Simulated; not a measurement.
# I2Pd8Os6, a composed functional: a self-consistent calculation at fixed positions

Program: an electronic-structure code (development build), plane waves with its own PAW datasets. The cell is a known structure type with other elements put in, at an estimated volume. It was generated, and needn't be a real material.

## Input

Lengths are in Å, energies in eV and positions fractional. Keys for the starting density, mixing and convergence are left out.

```yaml
crystal:
  lattice:
    - [3.45768472, 0.0, 0.0]
    - [1.72884236, -7.03870525, 0.0]
    - [0.0, 0.0, -11.58338561]
  atoms:
    - { symbol: I, position: [0.5, 0.0, 0.0] }
    - { symbol: I, position: [0.5, 0.0, 0.5] }
    - { symbol: Pd, position: [0.156, 0.688, 0.891] }
    - { symbol: Pd, position: [0.844, 0.312, 0.391] }
    - { symbol: Pd, position: [0.844, 0.312, 0.109] }
    - { symbol: Pd, position: [0.156, 0.688, 0.609] }
    - { symbol: Pd, position: [0.377, 0.246, 0.75] }
    - { symbol: Pd, position: [0.623, 0.754, 0.25] }
    - { symbol: Os, position: [0.0149, 0.9702, 0.75] }
    - { symbol: Os, position: [0.9851, 0.0298, 0.25] }
    - { symbol: Pd, position: [0.655, 0.69, 0.75] }
    - { symbol: Pd, position: [0.345, 0.31, 0.25] }
    - { symbol: Os, position: [0.2002, 0.5996, 0.3927] }
    - { symbol: Os, position: [0.7998, 0.4004, 0.8927] }
    - { symbol: Os, position: [0.7998, 0.4004, 0.6073] }
    - { symbol: Os, position: [0.2002, 0.5996, 0.1073] }
kpoints:
  mp_grid: { grid: [5, 3, 2], shift: [0.5, 0.5, 0.5] }
magnetization:
  spin_polarized: false
scf:
  occupations: { method: fermi_dirac }
  lower_state_search: "off"
hamiltonian:
  pseudopotentials: { kind: paw }
  xc: { exchange: { b88: 0.42, slater: 0.58 }, correlation: pbe }
basis:
  ecutwfc: 420
```

## Result

- Free energy: -136948.7410 eV per cell, -8559.2963 eV per atom (its zero depends on the PAW datasets)
- Energy extrapolated to zero smearing: -136948.3086 eV per cell
- Valence electrons: 274
- k-points at the start of the run: 8
- Spin: not polarised

Electrons near each atom are the smooth valence density's integral over a sphere (radii in Å: I 1.40, Pd 1.40, Os 1.40). The spheres may overlap, only waves up to 11 Å⁻¹ are summed, and the values aren't ionic charges.

| Atom | Electrons |
|---|---|
| I 1 | 14.89 |
| I 2 | 14.89 |
| Pd 3 | 17.69 |
| Pd 4 | 17.69 |
| Pd 5 | 17.69 |
| Pd 6 | 17.69 |
| Pd 7 | 17.52 |
| Pd 8 | 17.52 |
| Os 9 | 14.70 |
| Os 10 | 14.70 |
| Pd 11 | 18.00 |
| Pd 12 | 18.00 |
| Os 13 | 14.59 |
| Os 14 | 14.59 |
| Os 15 | 14.59 |
| Os 16 | 14.59 |

Long-wave Fourier components of the smooth valence density, as its integral over the cell times exp(-iG·r), in electrons:

| h k l | d, Å | Re | Im |
|---|---|---|---|
| 0 1 0 | 7.039 | -24.3 | 0.00 |
| 0 1 1 | 6.015 | -20.2 | 0.00 |
| 0 1 -1 | 6.015 | 20.2 | 0.00 |
| 0 0 2 | 5.792 | -37.0 | 0.00 |
| 0 1 2 | 4.472 | -1.01 | 0.00 |
| 0 1 -2 | 4.472 | -1.01 | 0.00 |
| 0 2 0 | 3.519 | -26.2 | 0.00 |
| 0 1 3 | 3.385 | -18.2 | 0.00 |
| 0 1 -3 | 3.385 | 18.2 | 0.00 |
| 0 2 1 | 3.367 | 9.65 | 0.00 |
| 0 2 -1 | 3.367 | -9.65 | 0.00 |
| 1 0 0 | 3.358 | 6.20 | 0.00 |
| 1 1 0 | 3.358 | 6.20 | 0.00 |
| 1 0 1 | 3.225 | 1.42 | 0.00 |

This state isn't known to be the ground state.
